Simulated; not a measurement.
# Ir2B2Ta, r2SCAN: a self-consistent calculation at fixed positions

Program: an electronic-structure code (development build), plane waves with its own PAW datasets. The cell is a crystal's, with a point defect. It was generated, and needn't be a real material.

## Input

Lengths are in Å, energies in eV and positions fractional. Keys for the starting density, mixing and convergence are left out.

```yaml
crystal:
  lattice:
    - [-0.107802, 3.217767, 0.068818]
    - [2.951512, -0.107802, 0.00554]
    - [1.410057, 1.408423, -6.199821]
  atoms:
    - { symbol: Ir, position: [0.402211, 0.3741, 0.255253] }
    - { symbol: Ir, position: [0.638499, 0.615632, 0.765414] }
    - { symbol: B, position: [0.793291, 0.300942, 0.46688] }
    - { symbol: B, position: [0.280047, 0.730991, 0.497321] }
    - { symbol: Ta, position: [0.079119, 0.993006, 0.990438] }
kpoints:
  mp_grid: { grid: [6, 6, 3], shift: [0.0, 0.5, 0.0] }
magnetization:
  spin_polarized: false
scf:
  occupations: { method: gaussian, width: 0.0261 }
  lower_state_search: "off"
hamiltonian:
  pseudopotentials: { kind: paw }
  xc: r2scan
basis:
  ecutwfc: 500
```

## Result

- Free energy: -34154.1355 eV per cell, -6830.8271 eV per atom (its zero depends on the PAW datasets)
- Energy extrapolated to zero smearing: -34154.1350 eV per cell
- Valence electrons: 53
- k-points at the start of the run: 54
- Spin: not polarised

Electrons near each atom are the smooth valence density's integral over a sphere (radii in Å: Ir 1.40, B 1.15, Ta 1.40). The spheres may overlap, only waves up to 11 Å⁻¹ are summed, and the values aren't ionic charges.

| Atom | Electrons |
|---|---|
| Ir 1 | 16.73 |
| Ir 2 | 16.47 |
| B 3 | 3.07 |
| B 4 | 3.07 |
| Ta 5 | 11.69 |

Long-wave Fourier components of the smooth valence density, as its integral over the cell times exp(-iG·r), in electrons:

| h k l | d, Å | Re | Im |
|---|---|---|---|
| 0 0 1 | 6.232 | 6.94 | 0.05 |
| 1 0 0 | 3.142 | -8.99 | -1.46 |
| 0 0 2 | 3.116 | -10.9 | 4.24 |
| 1 0 1 | 3.075 | -7.66 | -0.16 |
| 0 1 0 | 2.871 | -8.24 | -0.14 |
| 0 1 1 | 2.863 | -7.07 | 1.13 |
| 1 0 -1 | 2.597 | 15.4 | -3.46 |
| 1 0 2 | 2.486 | 15.2 | -4.78 |
| 0 1 -1 | 2.410 | 15.6 | 0.82 |
| 0 1 2 | 2.397 | 15.1 | -0.25 |
| 1 -1 0 | 2.250 | 15.9 | -4.21 |
| 1 -1 -1 | 2.135 | 4.94 | -2.52 |
| 1 -1 1 | 2.099 | 4.59 | -1.76 |
| 1 1 1 | 2.098 | 14.5 | -3.15 |

This state isn't known to be the ground state.
